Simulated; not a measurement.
# ZnFe4Sr, a composed functional: a self-consistent calculation at fixed positions

Program: an electronic-structure code (development build), plane waves with its own PAW datasets. The cell is a known structure type with other elements put in, then strained and with its atoms displaced. It was generated, and needn't be a real material.

## Input

Lengths are in Å, energies in eV and positions fractional. Keys for the starting density, mixing and convergence are left out.

```yaml
crystal:
  lattice:
    - [-0.052914, 3.462928, 3.477489]
    - [3.475991, -0.094199, 3.518774]
    - [3.446874, 3.475096, -0.065082]
  atoms:
    - { symbol: Zn, position: [0.241261, 0.233656, 0.218905] }
    - { symbol: Fe, position: [0.642614, 0.603789, 0.621527] }
    - { symbol: Fe, position: [0.109879, 0.615637, 0.619915] }
    - { symbol: Fe, position: [0.643108, 0.68589, 0.083122] }
    - { symbol: Fe, position: [0.606733, 0.146902, 0.5587] }
    - { symbol: Sr, position: [0.012703, 0.023714, 0.003974] }
kpoints:
  mp_grid: { grid: [5, 5, 5], shift: [0.0, 0.5, 0.0] }
magnetization:
  spin_polarized: false
scf:
  occupations: { method: fermi_dirac, width: 0.031 }
  lower_state_search: "off"
hamiltonian:
  pseudopotentials: { kind: paw }
  xc: { exchange: { pbe: 0.43, b88: 0.57 }, correlation: pbesol }
basis:
  ecutwfc: 420
```

## Result

- Free energy: -24840.8802 eV per cell, -4140.1467 eV per atom (its zero depends on the PAW datasets)
- Energy extrapolated to zero smearing: -24840.8545 eV per cell
- Valence electrons: 86
- k-points at the start of the run: 63
- Spin: not polarised

Electrons near each atom are the smooth valence density's integral over a sphere (radii in Å: Zn 1.40, Fe 1.40, Sr 1.40). The spheres may overlap, only waves up to 11 Å⁻¹ are summed, and the values aren't ionic charges.

| Atom | Electrons |
|---|---|
| Zn 1 | 11.29 |
| Fe 2 | 15.84 |
| Fe 3 | 15.89 |
| Fe 4 | 15.87 |
| Fe 5 | 15.82 |
| Sr 6 | 8.54 |

Long-wave Fourier components of the smooth valence density, as its integral over the cell times exp(-iG·r), in electrons:

| h k l | d, Å | Re | Im |
|---|---|---|---|
| 0 1 0 | 4.117 | -10.3 | 7.81 |
| 0 0 1 | 4.072 | -11.8 | 6.64 |
| 1 0 0 | 4.054 | -9.73 | 10.2 |
| 1 1 1 | 3.973 | -12.0 | -12.7 |
| 1 1 0 | 3.529 | -10.9 | -1.35 |
| 1 0 1 | 3.514 | -1.55 | -1.32 |
| 0 1 1 | 3.487 | -2.17 | -3.97 |
| 0 1 -1 | 2.529 | 14.7 | 11.8 |
| 1 -1 0 | 2.505 | 10.8 | -2.81 |
| 1 0 -1 | 2.490 | 11.2 | -2.53 |
| 1 2 1 | 2.472 | 8.27 | -5.70 |
| 2 1 1 | 2.453 | 8.68 | 1.18 |
| 1 1 2 | 2.447 | 6.38 | 11.3 |
| 1 -1 1 | 2.149 | 23.2 | -8.16 |

This state isn't known to be the ground state.
